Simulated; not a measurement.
# Sr2F2Zn2P2, r2SCAN: a self-consistent calculation at fixed positions

Program: an electronic-structure code (development build), plane waves with its own PAW datasets. The cell is strained, with displaced atoms. It was generated, and needn't be a real material.

## Input

Lengths are in Å, energies in eV and positions fractional. Keys for the starting density, mixing and convergence are left out.

```yaml
crystal:
  lattice:
    - [4.07878, 0.121985, -0.039279]
    - [0.121985, 4.171327, -0.04624]
    - [-0.087796, -0.103356, 9.28733]
  atoms:
    - { symbol: Sr, position: [0.247465, 0.188068, 0.336981] }
    - { symbol: Sr, position: [0.768087, 0.738561, 0.645281] }
    - { symbol: F, position: [0.234782, 0.742524, 0.497698] }
    - { symbol: F, position: [0.802903, 0.268056, 0.501471] }
    - { symbol: Zn, position: [0.278575, 0.743659, 0.981121] }
    - { symbol: Zn, position: [0.784661, 0.255127, 0.000713] }
    - { symbol: P, position: [0.739807, 0.724827, 0.192481] }
    - { symbol: P, position: [0.227977, 0.282037, 0.836016] }
kpoints:
  mp_grid: { grid: [5, 4, 2], shift: [0.0, 0.0, 0.0] }
magnetization:
  spin_polarized: false
scf:
  occupations: { method: fermi_dirac }
  lower_state_search: "off"
hamiltonian:
  pseudopotentials: { kind: paw }
  xc: r2scan
basis:
  ecutwfc: 500
```

## Result

- Free energy: -16909.3810 eV per cell, -2113.6726 eV per atom (its zero depends on the PAW datasets)
- Energy extrapolated to zero smearing: -16909.3808 eV per cell
- Valence electrons: 68
- k-points at the start of the run: 22
- Spin: not polarised

Electrons near each atom are the smooth valence density's integral over a sphere (radii in Å: Sr 1.40, F 0.96, Zn 1.40, P 1.39). The spheres may overlap, only waves up to 11 Å⁻¹ are summed, and the values aren't ionic charges.

| Atom | Electrons |
|---|---|
| Sr 1 | 8.03 |
| Sr 2 | 8.03 |
| F 3 | 6.76 |
| F 4 | 6.75 |
| Zn 5 | 11.17 |
| Zn 6 | 11.15 |
| P 7 | 4.38 |
| P 8 | 4.55 |

Long-wave Fourier components of the smooth valence density, as its integral over the cell times exp(-iG·r), in electrons:

| h k l | d, Å | Re | Im |
|---|---|---|---|
| 0 0 1 | 9.284 | 2.90 | 0.28 |
| 0 0 2 | 4.642 | 23.7 | 2.51 |
| 0 1 0 | 4.165 | -0.88 | 0.50 |
| 1 0 0 | 4.073 | 4.07 | -0.42 |
| 0 1 -1 | 3.831 | 4.31 | 1.11 |
| 0 1 1 | 3.770 | -6.35 | -3.62 |
| 1 0 -1 | 3.755 | 1.14 | -1.37 |
| 1 0 1 | 3.705 | -6.21 | 0.14 |
| 0 1 -2 | 3.134 | -11.3 | -1.67 |
| 0 0 3 | 3.095 | 10.8 | 5.39 |
| 1 0 -2 | 3.090 | -11.6 | 0.91 |
| 0 1 2 | 3.068 | 7.19 | 1.80 |
| 1 0 2 | 3.034 | 16.4 | -0.17 |
| 1 1 0 | 3.002 | 14.5 | -6.81 |

This state isn't known to be the ground state.
